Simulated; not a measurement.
# SnSrCa2S4, LDA: a self-consistent calculation at fixed positions

Program: an electronic-structure code (development build), plane waves with its own PAW datasets. The cell is a known structure type with other elements put in, at an estimated volume. It was generated, and needn't be a real material.

## Input

Lengths are in Å, energies in eV and positions fractional. Keys for the starting density, mixing and convergence are left out.

```yaml
crystal:
  lattice:
    - [-3.505094, 3.505094, 4.167793]
    - [3.505094, -3.505094, 4.167793]
    - [3.505094, 3.505094, -4.167793]
  atoms:
    - { symbol: Sn, position: [0.0, 0.0, 0.0] }
    - { symbol: Sr, position: [0.5, 0.5, 0.0] }
    - { symbol: Ca, position: [0.25, 0.75, 0.5] }
    - { symbol: Ca, position: [0.75, 0.25, 0.5] }
    - { symbol: S, position: [0.03526, 0.03526, 0.4132] }
    - { symbol: S, position: [0.96474, 0.37794, 0.0] }
    - { symbol: S, position: [0.62206, 0.62206, 0.5868] }
    - { symbol: S, position: [0.37794, 0.96474, 0.0] }
kpoints:
  mp_grid: { grid: [4, 4, 4], shift: [0.5, 0.5, 0.5] }
magnetization:
  spin_polarized: false
scf:
  occupations: { method: fermi_dirac, width: 0.0466 }
  lower_state_search: "off"
hamiltonian:
  pseudopotentials: { kind: paw }
  xc: lda
total_charge: 1
basis:
  ecutwfc: 420
```

## Result

- Free energy: -16365.5630 eV per cell, -2045.6954 eV per atom (its zero depends on the PAW datasets)
- Energy extrapolated to zero smearing: -16365.5437 eV per cell
- Valence electrons: 67
- k-points at the start of the run: 11
- Spin: not polarised

Electrons near each atom are the smooth valence density's integral over a sphere (radii in Å: Sn 1.40, Sr 1.40, Ca 1.40, S 1.32). The spheres may overlap, only waves up to 11 Å⁻¹ are summed, and the values aren't ionic charges.

| Atom | Electrons |
|---|---|
| Sn 1 | 12.28 |
| Sr 2 | 7.90 |
| Ca 3 | 8.61 |
| Ca 4 | 8.61 |
| S 5 | 5.33 |
| S 6 | 5.33 |
| S 7 | 5.33 |
| S 8 | 5.33 |

Long-wave Fourier components of the smooth valence density, as its integral over the cell times exp(-iG·r), in electrons:

| h k l | d, Å | Re | Im |
|---|---|---|---|
| 0 1 0 | 5.365 | 6.46 | 0.00 |
| 0 1 -1 | 5.365 | 6.46 | 0.00 |
| 1 0 0 | 5.365 | 6.46 | 0.00 |
| 1 0 -1 | 5.365 | 6.46 | 0.00 |
| 0 0 1 | 4.957 | 4.13 | 0.00 |
| 1 -1 0 | 4.957 | 4.13 | 0.00 |
| 1 1 -1 | 4.168 | -6.78 | 0.00 |
| 1 -1 1 | 3.505 | 15.5 | 0.00 |
| 1 -1 -1 | 3.505 | 15.5 | 0.00 |
| 1 1 -2 | 3.190 | 25.0 | -9.19 |
| 2 0 -1 | 3.190 | 25.0 | 9.19 |
| 0 2 -1 | 3.190 | 25.0 | 9.19 |
| 1 1 0 | 3.190 | 25.0 | -9.19 |
| 2 -1 0 | 2.934 | 2.32 | 4.52 |

This state isn't known to be the ground state.
